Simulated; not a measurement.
# Ag2Se4Al2, a composed functional: a self-consistent calculation at fixed positions

Program: an electronic-structure code (development build), plane waves with its own PAW datasets. The cell matches entry 1509160 of the Crystallography Open Database, at 1.039 times its volume per atom.

## Input

Lengths are in Å, energies in eV and positions fractional. Keys for the starting density, mixing and convergence are left out.

```yaml
crystal:
  lattice:
    - [0.0, 6.032992, 0.0]
    - [6.032992, 0.0, 0.0]
    - [3.016496, 3.016496, -5.444482]
  atoms:
    - { symbol: Ag, position: [0.0, 0.0, 0.0] }
    - { symbol: Ag, position: [0.75, 0.25, 0.5] }
    - { symbol: Se, position: [0.375, 0.395, 0.75] }
    - { symbol: Se, position: [0.605, 0.125, 0.25] }
    - { symbol: Se, position: [0.875, 0.855, 0.75] }
    - { symbol: Se, position: [0.145, 0.625, 0.25] }
    - { symbol: Al, position: [0.5, 0.5, 0.0] }
    - { symbol: Al, position: [0.25, 0.75, 0.5] }
kpoints:
  mp_grid: { grid: [4, 4, 4], shift: [0.0, 0.0, 0.0] }
magnetization:
  spin_polarized: false
scf:
  occupations: { method: fermi_dirac }
  lower_state_search: "off"
hamiltonian:
  pseudopotentials: { kind: paw }
  xc: { exchange: r2scan, correlation: pbesol }
basis:
  ecutwfc: 500
```

## Result

- Free energy: -38252.4152 eV per cell, -4781.5519 eV per atom (its zero depends on the PAW datasets)
- Energy extrapolated to zero smearing: -38252.4152 eV per cell
- Valence electrons: 108
- k-points at the start of the run: 13
- Spin: not polarised

Electrons near each atom are the smooth valence density's integral over a sphere (radii in Å: Ag 1.40, Se 1.40, Al 1.40). The spheres may overlap, only waves up to 11 Å⁻¹ are summed, and the values aren't ionic charges.

| Atom | Electrons |
|---|---|
| Ag 1 | 18.11 |
| Ag 2 | 18.11 |
| Se 3 | 15.22 |
| Se 4 | 15.22 |
| Se 5 | 15.22 |
| Se 6 | 15.22 |
| Al 7 | 2.04 |
| Al 8 | 2.04 |

Long-wave Fourier components of the smooth valence density, as its integral over the cell times exp(-iG·r), in electrons:

| h k l | d, Å | Re | Im |
|---|---|---|---|
| 0 1 0 | 5.277 | 12.4 | -12.4 |
| 1 0 0 | 5.277 | 12.4 | 12.4 |
| 0 1 1 | 5.277 | 12.4 | 12.4 |
| 1 0 1 | 5.277 | 12.4 | -12.4 |
| 1 1 0 | 3.358 | 28.5 | 46.4 |
| 1 1 2 | 3.358 | 28.5 | -46.4 |
| 1 -1 1 | 3.358 | 28.5 | 46.4 |
| 1 -1 -1 | 3.358 | 28.5 | -46.4 |
| 0 1 -1 | 3.110 | 14.6 | 14.6 |
| 1 0 -1 | 3.110 | 14.6 | -14.6 |
| 0 1 2 | 3.110 | 14.6 | -14.6 |
| 1 0 2 | 3.110 | 14.6 | 14.6 |
| 0 2 1 | 3.017 | -16.8 | 0.00 |
| 2 0 1 | 3.017 | -16.8 | 0.00 |

This state isn't known to be the ground state.
